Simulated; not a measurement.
# Hg3Sr3O6, r2SCAN: a self-consistent calculation at fixed positions

Program: an electronic-structure code (development build), plane waves with its own PAW datasets. The cell is a known structure type with other elements put in, at an estimated volume, with no exact symmetry. It was generated, and needn't be a real material.

## Input

Lengths are in Å, energies in eV and positions fractional. Keys for the starting density, mixing and convergence are left out.

```yaml
crystal:
  lattice:
    - [3.87036001, 0.00316689, -0.02357957]
    - [-1.93243712, 3.39823668, 0.01091503]
    - [-0.11681864, -0.00500524, 19.37879688]
  atoms:
    - { symbol: Hg, position: [0.396769, 0.993823, 0.681311] }
    - { symbol: Hg, position: [0.007738, 0.448794, 0.319313] }
    - { symbol: Hg, position: [0.522353, 0.611827, 0.002744] }
    - { symbol: Sr, position: [0.362434, 0.007911, 0.161491] }
    - { symbol: Sr, position: [0.070411, 0.388804, 0.843058] }
    - { symbol: Sr, position: [0.65446, 0.667357, 0.506652] }
    - { symbol: O, position: [0.679435, 0.621626, 0.095295] }
    - { symbol: O, position: [0.39718, 0.036889, 0.773752] }
    - { symbol: O, position: [0.032744, 0.399823, 0.437007] }
    - { symbol: O, position: [0.634588, 0.687295, 0.894936] }
    - { symbol: O, position: [0.978925, 0.411572, 0.231508] }
    - { symbol: O, position: [0.385131, 0.966016, 0.579821] }
kpoints:
  mp_grid: { grid: [5, 5, 1], shift: [0.0, 0.5, 0.0] }
magnetization:
  spin_polarized: false
scf:
  occupations: { method: fermi_dirac }
  lower_state_search: "off"
hamiltonian:
  pseudopotentials: { kind: paw }
  xc: r2scan
basis:
  ecutwfc: 500
```

## Result

- Free energy: -55562.7219 eV per cell, -4630.2268 eV per atom (its zero depends on the PAW datasets)
- Energy extrapolated to zero smearing: -55562.7089 eV per cell
- Valence electrons: 126
- k-points at the start of the run: 13
- Spin: not polarised

Electrons near each atom are the smooth valence density's integral over a sphere (radii in Å: Hg 1.40, Sr 1.40, O 0.95). The spheres may overlap, only waves up to 11 Å⁻¹ are summed, and the values aren't ionic charges.

| Atom | Electrons |
|---|---|
| Hg 1 | 19.13 |
| Hg 2 | 19.16 |
| Hg 3 | 18.83 |
| Sr 4 | 8.05 |
| Sr 5 | 8.18 |
| Sr 6 | 8.03 |
| O 7 | 5.71 |
| O 8 | 5.78 |
| O 9 | 5.52 |
| O 10 | 5.63 |
| O 11 | 5.91 |
| O 12 | 5.65 |

Long-wave Fourier components of the smooth valence density, as the integral over the cell of the density times exp(-iG·r), in electrons:

| h k l | d, Å | Re | Im |
|---|---|---|---|
| 0 0 1 | 19.378 | 4.33 | 0.86 |
| 0 0 2 | 9.689 | -4.51 | -1.20 |
| 0 0 3 | 6.459 | 17.3 | 0.80 |
| 0 0 4 | 4.844 | 6.78 | -2.91 |
| 0 0 5 | 3.876 | -9.60 | -3.86 |
| 0 1 0 | 3.400 | -15.1 | 8.34 |
| 1 0 0 | 3.366 | -15.6 | -7.34 |
| 1 -1 0 | 3.361 | -18.4 | 4.76 |
| 0 1 -1 | 3.349 | -6.47 | -18.3 |
| 0 1 1 | 3.348 | -17.8 | 40.8 |
| 1 0 -1 | 3.322 | -26.2 | 35.6 |
| 1 -1 -1 | 3.317 | 16.0 | 3.60 |
| 1 0 1 | 3.310 | -6.11 | -20.1 |
| 1 -1 1 | 3.306 | 36.4 | 9.64 |

This state isn't known to be the ground state.
